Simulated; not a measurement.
# Si4Re4Ce2, PBE: a self-consistent calculation at fixed positions

Program: an electronic-structure code (development build), plane waves with its own PAW datasets. The cell is disordered. It was generated, and needn't be a real material.

## Input

Lengths are in Å, energies in eV and positions fractional. Keys for the starting density, mixing and convergence are left out.

```yaml
crystal:
  lattice:
    - [5.257865, -0.650896, -0.313013]
    - [0.247635, 5.995221, 0.356766]
    - [-0.928438, -1.022367, 6.197501]
  atoms:
    - { symbol: Si, position: [0.113512, 0.8938, 0.578003] }
    - { symbol: Si, position: [0.369816, 0.368328, 0.14981] }
    - { symbol: Re, position: [0.642727, 0.186684, 0.454284] }
    - { symbol: Re, position: [0.82951, 0.530199, 0.24992] }
    - { symbol: Re, position: [0.933846, 0.200092, 0.956326] }
    - { symbol: Re, position: [0.43848, 0.743738, 0.376551] }
    - { symbol: Ce, position: [0.201357, 0.396782, 0.62256] }
    - { symbol: Ce, position: [0.772099, 0.70024, 0.813684] }
    - { symbol: Si, position: [0.475665, 0.064051, 0.800266] }
    - { symbol: Si, position: [0.17569, 0.054386, 0.278469] }
kpoints:
  mp_grid: { grid: [4, 3, 3], shift: [0.5, 0.5, 0.5] }
magnetization:
  spin_polarized: false
scf:
  occupations: { method: fermi_dirac, width: 0.0883 }
  lower_state_search: "off"
hamiltonian:
  pseudopotentials: { kind: paw }
  xc: pbe
basis:
  ecutwfc: 420
```

## Result

- Free energy: -59162.2103 eV per cell, -5916.2210 eV per atom (its zero depends on the PAW datasets)
- Energy extrapolated to zero smearing: -59162.0327 eV per cell
- Valence electrons: 100
- k-points at the start of the run: 18
- Spin: not polarised

Electrons near each atom are the smooth valence density's integral over a sphere (radii in Å: Si 1.40, Re 1.40, Ce 1.40). The spheres may overlap, only waves up to 11 Å⁻¹ are summed, and the values aren't ionic charges.

| Atom | Electrons |
|---|---|
| Si 1 | 3.73 |
| Si 2 | 3.74 |
| Re 3 | 13.53 |
| Re 4 | 13.54 |
| Re 5 | 13.65 |
| Re 6 | 13.69 |
| Ce 7 | 9.61 |
| Ce 8 | 9.47 |
| Si 9 | 3.60 |
| Si 10 | 3.84 |

Long-wave Fourier components of the smooth valence density, as its integral over the cell times exp(-iG·r), in electrons:

| h k l | d, Å | Re | Im |
|---|---|---|---|
| 0 0 1 | 6.192 | -12.8 | -8.05 |
| 0 1 0 | 5.941 | -8.46 | -8.03 |
| 1 0 0 | 5.188 | 0.59 | 14.3 |
| 0 1 -1 | 4.587 | -3.88 | -11.6 |
| 1 0 -1 | 4.421 | 15.6 | -0.51 |
| 1 -1 0 | 4.133 | -7.52 | 6.73 |
| 0 1 1 | 4.039 | 5.39 | 1.96 |
| 1 1 0 | 3.715 | -1.95 | -12.7 |
| 1 0 1 | 3.644 | 21.6 | 13.3 |
| 1 -1 -1 | 3.548 | 18.1 | -8.53 |
| 1 1 -1 | 3.545 | 9.47 | -4.39 |
| 1 -1 1 | 3.337 | 3.50 | 11.5 |
| 0 0 2 | 3.096 | 1.26 | 14.9 |
| 0 2 0 | 2.970 | -13.6 | -11.6 |

This state isn't known to be the ground state.
